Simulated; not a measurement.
# C8Ca4, a composed functional: a self-consistent calculation at fixed positions

Program: an electronic-structure code (development build), plane waves with its own PAW datasets. The cell matches entry 1540818 of the Crystallography Open Database, at 1.000 times its volume per atom.

## Input

Lengths are in Å, energies in eV and positions fractional. Keys for the starting density, mixing and convergence are left out.

```yaml
crystal:
  lattice:
    - [4.22033, 5.91999, 0.0]
    - [4.19967, -5.91999, 0.0]
    - [0.17186, 0.23337, -3.92933]
  atoms:
    - { symbol: C, position: [0.313, 0.061, 0.808] }
    - { symbol: C, position: [0.687, 0.939, 0.192] }
    - { symbol: Ca, position: [0.516, 0.234, 0.283] }
    - { symbol: Ca, position: [0.484, 0.766, 0.717] }
    - { symbol: Ca, position: [0.984, 0.766, 0.217] }
    - { symbol: Ca, position: [0.016, 0.234, 0.783] }
    - { symbol: C, position: [0.19, 0.942, 0.683] }
    - { symbol: C, position: [0.81, 0.058, 0.317] }
    - { symbol: C, position: [0.75, 0.43, 0.683] }
    - { symbol: C, position: [0.25, 0.57, 0.317] }
    - { symbol: C, position: [0.75, 0.57, 0.808] }
    - { symbol: C, position: [0.25, 0.43, 0.192] }
kpoints:
  mp_grid: { grid: [3, 3, 5], shift: [0.5, 0.0, 0.0] }
magnetization:
  spin_polarized: false
scf:
  occupations: { method: fermi_dirac }
  lower_state_search: "off"
hamiltonian:
  pseudopotentials: { kind: paw }
  xc: { exchange: { slater: 0.41, rpw86: 0.59 }, correlation: lda }
basis:
  ecutwfc: 420
```

## Result

- Free energy: -9310.4477 eV per cell, -775.8706 eV per atom (its zero depends on the PAW datasets)
- Energy extrapolated to zero smearing: -9310.4477 eV per cell
- Valence electrons: 72
- k-points at the start of the run: 23
- Spin: not polarised

Electrons near each atom are the smooth valence density's integral over a sphere (radii in Å: C 1.06, Ca 1.40). The spheres may overlap, only waves up to 11 Å⁻¹ are summed, and the values aren't ionic charges.

| Atom | Electrons |
|---|---|
| C 1 | 4.56 |
| C 2 | 4.56 |
| Ca 3 | 8.44 |
| Ca 4 | 8.44 |
| Ca 5 | 8.43 |
| Ca 6 | 8.43 |
| C 7 | 4.56 |
| C 8 | 4.56 |
| C 9 | 4.61 |
| C 10 | 4.61 |
| C 11 | 4.61 |
| C 12 | 4.61 |

Long-wave Fourier components of the smooth valence density, as its integral over the cell times exp(-iG·r), in electrons:

| h k l | d, Å | Re | Im |
|---|---|---|---|
| 0 1 0 | 6.856 | 3.79 | 0.00 |
| 1 0 0 | 6.851 | -0.14 | 0.00 |
| 1 1 0 | 4.206 | -0.17 | 0.00 |
| 0 0 1 | 3.929 | -0.65 | 0.00 |
| 1 -2 0 | 3.569 | 0.11 | 0.00 |
| 2 -1 0 | 3.567 | 7.48 | 0.00 |
| 1 0 1 | 3.516 | 4.89 | 0.00 |
| 0 2 0 | 3.428 | -9.72 | 0.00 |
| 2 0 0 | 3.425 | 5.38 | 0.00 |
| 0 1 1 | 3.411 | 0.05 | 0.00 |
| 0 1 -1 | 3.408 | -0.10 | 0.00 |
| 1 -1 1 | 3.365 | -1.24 | 0.00 |
| 1 0 -1 | 3.310 | 1.63 | 0.00 |
| 1 -1 -1 | 3.186 | 7.13 | 0.00 |

This state isn't known to be the ground state.
